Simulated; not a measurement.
# Ce4Ru4B8, r2SCAN: a self-consistent calculation at fixed positions

Program: an electronic-structure code (development build), plane waves with its own PAW datasets. The cell is a known structure type with other elements put in, then strained and with its atoms displaced. It was generated, and needn't be a real material.

## Input

Lengths are in Å, energies in eV and positions fractional. Keys for the starting density, mixing and convergence are left out.

```yaml
crystal:
  lattice:
    - [6.061046, 0.000435, -0.000761]
    - [0.000391, 5.456172, -0.000662]
    - [-0.000823, -0.000796, 6.558155]
  atoms:
    - { symbol: Ce, position: [0.018752, 0.255103, 0.157722] }
    - { symbol: Ce, position: [0.491473, 0.743962, 0.647378] }
    - { symbol: Ce, position: [0.517464, 0.235066, 0.343588] }
    - { symbol: Ce, position: [0.972785, 0.782613, 0.857628] }
    - { symbol: Ru, position: [0.159506, 0.215187, 0.689339] }
    - { symbol: Ru, position: [0.307609, 0.75653, 0.174912] }
    - { symbol: Ru, position: [0.666101, 0.233345, 0.815435] }
    - { symbol: Ru, position: [0.836941, 0.776765, 0.307982] }
    - { symbol: B, position: [0.343916, 0.1042, 0.952769] }
    - { symbol: B, position: [0.15231, 0.910054, 0.446186] }
    - { symbol: B, position: [0.869762, 0.407774, 0.531767] }
    - { symbol: B, position: [0.663309, 0.591127, 0.032078] }
    - { symbol: B, position: [0.636212, 0.931014, 0.062342] }
    - { symbol: B, position: [0.866362, 0.09378, 0.551459] }
    - { symbol: B, position: [0.153623, 0.592133, 0.481087] }
    - { symbol: B, position: [0.357013, 0.398348, 0.943555] }
kpoints:
  mp_grid: { grid: [3, 4, 3], shift: [0.0, 0.0, 0.0] }
magnetization:
  spin_polarized: false
scf:
  occupations: { method: tetrahedron }
  lower_state_search: standard
hamiltonian:
  pseudopotentials: { kind: paw }
  xc: r2scan
basis:
  ecutwfc: 500
```

## Result

- Free energy: -51180.7952 eV per cell, -3198.7997 eV per atom (its zero depends on the PAW datasets)
- Valence electrons: 136
- k-points at the start of the run: 19
- Spin: not polarised

Electrons near each atom are the smooth valence density's integral over a sphere (radii in Å: Ce 1.40, Ru 1.40, B 1.15). The spheres may overlap, only waves up to 11 Å⁻¹ are summed, and the values aren't ionic charges.

| Atom | Electrons |
|---|---|
| Ce 1 | 9.49 |
| Ce 2 | 9.46 |
| Ce 3 | 9.46 |
| Ce 4 | 9.56 |
| Ru 5 | 15.49 |
| Ru 6 | 15.27 |
| Ru 7 | 15.34 |
| Ru 8 | 15.35 |
| B 9 | 3.23 |
| B 10 | 3.10 |
| B 11 | 2.96 |
| B 12 | 2.83 |
| B 13 | 2.99 |
| B 14 | 3.17 |
| B 15 | 2.94 |
| B 16 | 3.08 |

Long-wave Fourier components of the smooth valence density, as its integral over the cell times exp(-iG·r), in electrons:

| h k l | d, Å | Re | Im |
|---|---|---|---|
| 0 0 1 | 6.558 | 1.84 | -0.26 |
| 1 0 0 | 6.061 | 3.08 | -0.26 |
| 0 1 0 | 5.456 | 9.41 | -0.56 |
| 1 0 -1 | 4.452 | -1.05 | 1.33 |
| 1 0 1 | 4.451 | -2.70 | -2.22 |
| 0 1 -1 | 4.195 | -24.1 | -0.67 |
| 0 1 1 | 4.194 | 23.7 | 1.73 |
| 1 1 0 | 4.055 | 2.84 | 1.82 |
| 1 -1 0 | 4.055 | 1.59 | -1.04 |
| 1 1 -1 | 3.450 | 3.42 | 0.94 |
| 1 -1 1 | 3.449 | -8.57 | 1.22 |
| 1 -1 -1 | 3.449 | -7.62 | -4.08 |
| 1 1 1 | 3.449 | 11.2 | 2.92 |
| 0 0 2 | 3.279 | -24.7 | -0.96 |

This state isn't known to be the ground state.
